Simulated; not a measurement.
# BeF6RhRb2, PBE: a self-consistent calculation at fixed positions

Program: an electronic-structure code (development build), plane waves with its own PAW datasets. The cell is a known structure type with other elements put in, at an estimated volume. It was generated, and needn't be a real material.

## Input

Lengths are in Å, energies in eV and positions fractional. Keys for the starting density, mixing and convergence are left out.

```yaml
crystal:
  lattice:
    - [0.0, 4.183369, 4.183369]
    - [4.183369, 0.0, 4.183369]
    - [4.183369, 4.183369, 0.0]
  atoms:
    - { symbol: Be, position: [0.5, 0.5, 0.5] }
    - { symbol: F, position: [0.776, 0.224, 0.224] }
    - { symbol: F, position: [0.224, 0.776, 0.224] }
    - { symbol: F, position: [0.224, 0.776, 0.776] }
    - { symbol: F, position: [0.776, 0.224, 0.776] }
    - { symbol: F, position: [0.224, 0.224, 0.776] }
    - { symbol: F, position: [0.776, 0.776, 0.224] }
    - { symbol: Rh, position: [0.0, 0.0, 0.0] }
    - { symbol: Rb, position: [0.25, 0.25, 0.25] }
    - { symbol: Rb, position: [0.75, 0.75, 0.75] }
kpoints:
  mp_grid: { grid: [4, 4, 4], shift: [0.0, 0.0, 0.0] }
magnetization:
  spin_polarized: false
scf:
  occupations: { method: fermi_dirac, width: 0.0876 }
  lower_state_search: "off"
hamiltonian:
  pseudopotentials: { kind: paw }
  xc: pbe
basis:
  ecutwfc: 420
```

## Result

- Free energy: -17881.3169 eV per cell, -1788.1317 eV per atom (its zero depends on the PAW datasets)
- Energy extrapolated to zero smearing: -17881.2881 eV per cell
- Valence electrons: 79
- k-points at the start of the run: 8
- Spin: not polarised

Electrons near each atom are the smooth valence density's integral over a sphere (radii in Å: Be 1.31, F 0.96, Rh 1.40, Rb 1.40). The spheres may overlap, only waves up to 11 Å⁻¹ are summed, and the values aren't ionic charges.

| Atom | Electrons |
|---|---|
| Be 1 | 1.00 |
| F 2 | 6.76 |
| F 3 | 6.76 |
| F 4 | 6.76 |
| F 5 | 6.76 |
| F 6 | 6.76 |
| F 7 | 6.76 |
| Rh 8 | 17.74 |
| Rb 9 | 7.48 |
| Rb 10 | 7.48 |

Long-wave Fourier components of the smooth valence density, as its integral over the cell times exp(-iG·r), in electrons:

| h k l | d, Å | Re | Im |
|---|---|---|---|
| 0 1 0 | 4.830 | 19.1 | 0.00 |
| 1 0 0 | 4.830 | 19.1 | 0.00 |
| 1 1 1 | 4.830 | 19.1 | 0.00 |
| 0 0 1 | 4.830 | 19.1 | 0.00 |
| 0 1 1 | 4.183 | 15.3 | 0.00 |
| 1 0 1 | 4.183 | 15.3 | 0.00 |
| 1 1 0 | 4.183 | 15.3 | 0.00 |
| 1 -1 0 | 2.958 | 9.20 | 0.00 |
| 0 1 -1 | 2.958 | 9.20 | 0.00 |
| 1 0 -1 | 2.958 | 9.20 | 0.00 |
| 1 1 2 | 2.958 | 9.20 | 0.00 |
| 1 2 1 | 2.958 | 9.20 | 0.00 |
| 2 1 1 | 2.958 | 9.20 | 0.00 |
| 0 2 1 | 2.523 | 7.48 | 0.00 |

This state isn't known to be the ground state.
